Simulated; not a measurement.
# Si2GdCo2, a composed functional: a self-consistent calculation at fixed positions

Program: an electronic-structure code (development build), plane waves with its own PAW datasets. The cell is a known structure type with other elements put in, at an estimated volume. It was generated, and needn't be a real material.

## Input

Lengths are in Å, energies in eV and positions fractional. Keys for the starting density, mixing and convergence are left out.

```yaml
crystal:
  lattice:
    - [4.12535362, 0.0, 0.0]
    - [-2.06267731, 3.57266514, 0.0]
    - [0.0, 0.0, 6.47537628]
  atoms:
    - { symbol: Si, position: [0.3333, 0.6667, 0.2585] }
    - { symbol: Si, position: [0.6667, 0.3333, 0.7415] }
    - { symbol: Gd, position: [0.0, 0.0, 0.0] }
    - { symbol: Co, position: [0.3333, 0.6667, 0.6459] }
    - { symbol: Co, position: [0.6667, 0.3333, 0.3541] }
kpoints:
  mp_grid: { grid: [5, 5, 3], shift: [0.0, 0.0, 0.0] }
magnetization:
  spin_polarized: false
scf:
  occupations: { method: fermi_dirac }
  lower_state_search: standard
hamiltonian:
  pseudopotentials: { kind: paw }
  xc: { exchange: r2scan, correlation: pbesol }
basis:
  ecutwfc: 500
```

## Result

- Free energy: -20903.6322 eV per cell, -4180.7264 eV per atom (its zero depends on the PAW datasets)
- Energy extrapolated to zero smearing: -20903.5119 eV per cell
- Valence electrons: 60
- k-points at the start of the run: 24
- Spin: not polarised

Electrons near each atom are the smooth valence density's integral over a sphere (radii in Å: Si 1.40, Gd 1.40, Co 1.39). The spheres may overlap, only waves up to 11 Å⁻¹ are summed, and the values aren't ionic charges.

| Atom | Electrons |
|---|---|
| Si 1 | 3.43 |
| Si 2 | 3.43 |
| Gd 3 | 15.89 |
| Co 4 | 16.52 |
| Co 5 | 16.52 |

Long-wave Fourier components of the smooth valence density, as its integral over the cell times exp(-iG·r), in electrons:

| h k l | d, Å | Re | Im |
|---|---|---|---|
| 0 0 1 | 6.475 | -3.95 | 0.00 |
| 1 0 0 | 3.573 | -3.28 | 0.00 |
| 0 1 0 | 3.573 | -3.28 | 0.00 |
| 1 -1 0 | 3.573 | -3.30 | 0.00 |
| 0 0 2 | 3.238 | 1.69 | 0.00 |
| 0 1 1 | 3.128 | 3.06 | 0.00 |
| 0 1 -1 | 3.128 | 34.3 | 0.00 |
| 1 0 1 | 3.128 | 34.3 | 0.00 |
| 1 0 -1 | 3.128 | 3.06 | 0.00 |
| 1 -1 1 | 3.128 | 3.07 | 0.00 |
| 1 -1 -1 | 3.128 | 34.3 | 0.00 |
| 0 1 2 | 2.399 | 30.1 | 0.00 |
| 0 1 -2 | 2.399 | -6.52 | 0.00 |
| 1 0 2 | 2.399 | -6.52 | 0.00 |

This state isn't known to be the ground state.
